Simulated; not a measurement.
# Zn2Bi2, PBE: a self-consistent calculation at fixed positions

Program: an electronic-structure code (development build), plane waves with its own PAW datasets. The cell is a known structure type with other elements put in, at an estimated volume. It was generated, and needn't be a real material.

## Input

Lengths are in Å, energies in eV and positions fractional. Keys for the starting density, mixing and convergence are left out.

```yaml
crystal:
  lattice:
    - [4.675759, 0.0, 0.0]
    - [0.0, 4.675759, 0.0]
    - [0.0, 0.0, 4.56327]
  atoms:
    - { symbol: Zn, position: [0.0, 0.0, 0.0] }
    - { symbol: Zn, position: [0.5, 0.5, 0.0] }
    - { symbol: Bi, position: [0.0, 0.5, 0.3918] }
    - { symbol: Bi, position: [0.5, 0.0, 0.6082] }
kpoints:
  mp_grid: { grid: [4, 4, 4], shift: [0.0, 0.0, 0.0] }
magnetization:
  spin_polarized: false
scf:
  occupations: { method: fermi_dirac }
  lower_state_search: "off"
hamiltonian:
  pseudopotentials: { kind: paw }
  xc: pbe
basis:
  ecutwfc: 420
```

## Result

- Free energy: -31430.4235 eV per cell, -7857.6059 eV per atom (its zero depends on the PAW datasets)
- Energy extrapolated to zero smearing: -31430.3823 eV per cell
- Valence electrons: 54
- k-points at the start of the run: 18
- Spin: not polarised

Electrons near each atom are the smooth valence density's integral over a sphere (radii in Å: Zn 1.40, Bi 1.40). The spheres may overlap, only waves up to 11 Å⁻¹ are summed, and the values aren't ionic charges.

| Atom | Electrons |
|---|---|
| Zn 1 | 11.02 |
| Zn 2 | 11.02 |
| Bi 3 | 12.83 |
| Bi 4 | 12.83 |

Long-wave Fourier components of the smooth valence density, as its integral over the cell times exp(-iG·r), in electrons:

| h k l | d, Å | Re | Im |
|---|---|---|---|
| 0 0 1 | 4.563 | 2.98 | 0.00 |
| 1 1 0 | 3.306 | 0.32 | 0.00 |
| 1 -1 0 | 3.306 | 0.32 | 0.00 |
| 0 1 1 | 3.266 | 0.00 | 10.8 |
| 0 1 -1 | 3.266 | 0.00 | -10.8 |
| 1 0 1 | 3.266 | 0.00 | -10.8 |
| 1 0 -1 | 3.266 | 0.00 | 10.8 |
| 1 1 1 | 2.677 | 26.4 | 0.00 |
| 1 1 -1 | 2.677 | 26.4 | 0.00 |
| 1 -1 1 | 2.677 | 26.4 | 0.00 |
| 1 -1 -1 | 2.677 | 26.4 | 0.00 |
| 0 2 0 | 2.338 | 25.7 | 0.00 |
| 2 0 0 | 2.338 | 25.7 | 0.00 |
| 0 0 2 | 2.282 | 16.4 | 0.00 |

This state isn't known to be the ground state.
